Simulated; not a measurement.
# S2KCr, a composed functional: a self-consistent calculation at fixed positions

Program: an electronic-structure code (development build), plane waves with its own PAW datasets. The cell is strained, with displaced atoms. It was generated, and needn't be a real material.

## Input

Lengths are in Å, energies in eV and positions fractional. Keys for the starting density, mixing and convergence are left out.

```yaml
crystal:
  lattice:
    - [3.686229, -0.066414, -0.120299]
    - [-1.90063, 3.078648, 0.161626]
    - [-0.196181, -1.801858, 7.099275]
  atoms:
    - { symbol: S, position: [0.289722, 0.573637, 0.831263] }
    - { symbol: S, position: [0.77609, 0.471577, 0.162981] }
    - { symbol: K, position: [0.569628, 0.114146, 0.503188] }
    - { symbol: Cr, position: [0.126481, 0.115835, 0.99035], spin: 3.0 }
kpoints:
  mp_grid: { grid: [4, 4, 2], shift: [0, 0, 0] }
magnetization:
  spin_polarized: true
scf:
  occupations: { method: fermi_dirac }
hamiltonian:
  pseudopotentials: { kind: paw }
  xc: { preset: r2scan0, exx: 0.381 }
basis:
  ecutwfc: 500
```

## Result

The hybrid ran on the mesh above. Its free energy and density were then corrected to a 6×6×3 mesh, by adding the change that an r2SCAN run showed between the two meshes.

- Free energy: -6737.7237 eV per cell, -1684.4309 eV per atom (its zero depends on the PAW datasets)
- Valence electrons: 35
- k-points at the start of the run: 20
- Spin: collinear
- Total spin moment of the cell: about 3.0 μB

Electrons near each atom are the smooth valence density's integral over a sphere (radii in Å: S 1.32, K 1.40, Cr 1.40). The spheres may overlap, only waves up to 11 Å⁻¹ are summed, and the values aren't ionic charges. The spin moments are the program's own, from other spheres that don't overlap.

| Atom | Electrons | Spin moment, μB |
|---|---|---|
| S 1 | 5.71 | -0.04 |
| S 2 | 5.54 | -0.06 |
| K 3 | 7.88 | 0.00 |
| Cr 4 | 13.66 | 2.55 |

Long-wave Fourier components of the smooth valence density, as its integral over the cell times exp(-iG·r), in electrons:

| h k l | d, Å | Re | Im |
|---|---|---|---|
| 0 0 1 | 7.144 | 10.3 | 1.01 |
| 0 0 2 | 3.572 | 12.4 | 0.87 |
| 1 -1 0 | 3.202 | 2.89 | -2.01 |
| 1 0 0 | 3.060 | 1.68 | -4.48 |
| 1 0 -1 | 2.996 | 6.01 | -8.03 |
| 1 -1 1 | 2.991 | 8.94 | 1.49 |
| 0 1 -1 | 2.983 | 1.55 | -3.12 |
| 0 1 0 | 2.974 | 5.63 | -8.79 |
| 1 -1 -1 | 2.858 | 17.1 | 0.00 |
| 1 0 1 | 2.660 | 13.9 | -8.40 |
| 0 1 -2 | 2.575 | 11.7 | -9.44 |
| 0 1 1 | 2.557 | 0.50 | -2.01 |
| 1 0 -2 | 2.538 | -2.02 | -4.22 |
| 1 -1 2 | 2.460 | 1.63 | -0.47 |

This state isn't known to be the ground state. A hybrid can settle in a wrong state on a partly filled d or f shell, so these values are doubtful.
